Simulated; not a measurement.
# Tl3W3Pb3, a composed functional: a self-consistent calculation at fixed positions

Program: an electronic-structure code (development build), plane waves with its own PAW datasets. The cell is a known structure type with other elements put in, at an estimated volume. It was generated, and needn't be a real material.

## Input

Lengths are in Å, energies in eV and positions fractional. Keys for the starting density, mixing and convergence are left out.

```yaml
crystal:
  lattice:
    - [3.983524, 6.899662, 0.0]
    - [-3.983524, 6.899662, 0.0]
    - [0.0, 0.0, 3.905556]
  atoms:
    - { symbol: Tl, position: [0.245, 0.755, 0.0] }
    - { symbol: Tl, position: [0.755, 0.0, 0.0] }
    - { symbol: Tl, position: [0.0, 0.245, 0.0] }
    - { symbol: W, position: [0.0, 0.0, 0.5] }
    - { symbol: W, position: [0.3333, 0.3334, 0.0] }
    - { symbol: W, position: [0.6667, 0.6666, 0.0] }
    - { symbol: Pb, position: [0.585, 0.415, 0.5] }
    - { symbol: Pb, position: [0.415, 0.0, 0.5] }
    - { symbol: Pb, position: [0.0, 0.585, 0.5] }
kpoints:
  mp_grid: { grid: [3, 3, 5], shift: [0.0, 0.0, 0.5] }
magnetization:
  spin_polarized: false
scf:
  occupations: { method: fermi_dirac }
  lower_state_search: "off"
hamiltonian:
  pseudopotentials: { kind: paw }
  xc: { exchange: b88, correlation: lyp }
basis:
  ecutwfc: 420
```

## Result

- Free energy: -101435.7638 eV per cell, -11270.6404 eV per atom (its zero depends on the PAW datasets)
- Energy extrapolated to zero smearing: -101435.5934 eV per cell
- Valence electrons: 123
- k-points at the start of the run: 12
- Spin: not polarised

Electrons near each atom are the smooth valence density's integral over a sphere (radii in Å: Tl 1.40, W 1.40, Pb 1.40). The spheres may overlap, only waves up to 11 Å⁻¹ are summed, and the values aren't ionic charges.

| Atom | Electrons |
|---|---|
| Tl 1 | 11.50 |
| Tl 2 | 11.50 |
| Tl 3 | 11.50 |
| W 4 | 12.45 |
| W 5 | 12.13 |
| W 6 | 12.13 |
| Pb 7 | 12.08 |
| Pb 8 | 12.08 |
| Pb 9 | 12.08 |

Long-wave Fourier components of the smooth valence density, as its integral over the cell times exp(-iG·r), in electrons:

| h k l | d, Å | Re | Im |
|---|---|---|---|
| 0 1 0 | 6.900 | 3.27 | 0.00 |
| 1 1 0 | 6.900 | 3.29 | 0.00 |
| 1 0 0 | 6.900 | 3.29 | 0.00 |
| 1 2 0 | 3.983 | 8.44 | -0.90 |
| 1 -1 0 | 3.983 | 8.44 | -0.90 |
| 2 1 0 | 3.983 | 8.44 | 0.90 |
| 0 0 1 | 3.906 | 7.32 | 0.00 |
| 0 2 0 | 3.450 | 8.95 | 0.00 |
| 2 2 0 | 3.450 | 8.93 | 0.00 |
| 2 0 0 | 3.450 | 8.93 | 0.00 |
| 0 1 1 | 3.399 | -2.34 | 0.00 |
| 0 1 -1 | 3.399 | -2.34 | 0.00 |
| 1 1 1 | 3.399 | -2.33 | 0.00 |
| 1 1 -1 | 3.399 | -2.33 | 0.00 |

This state isn't known to be the ground state.
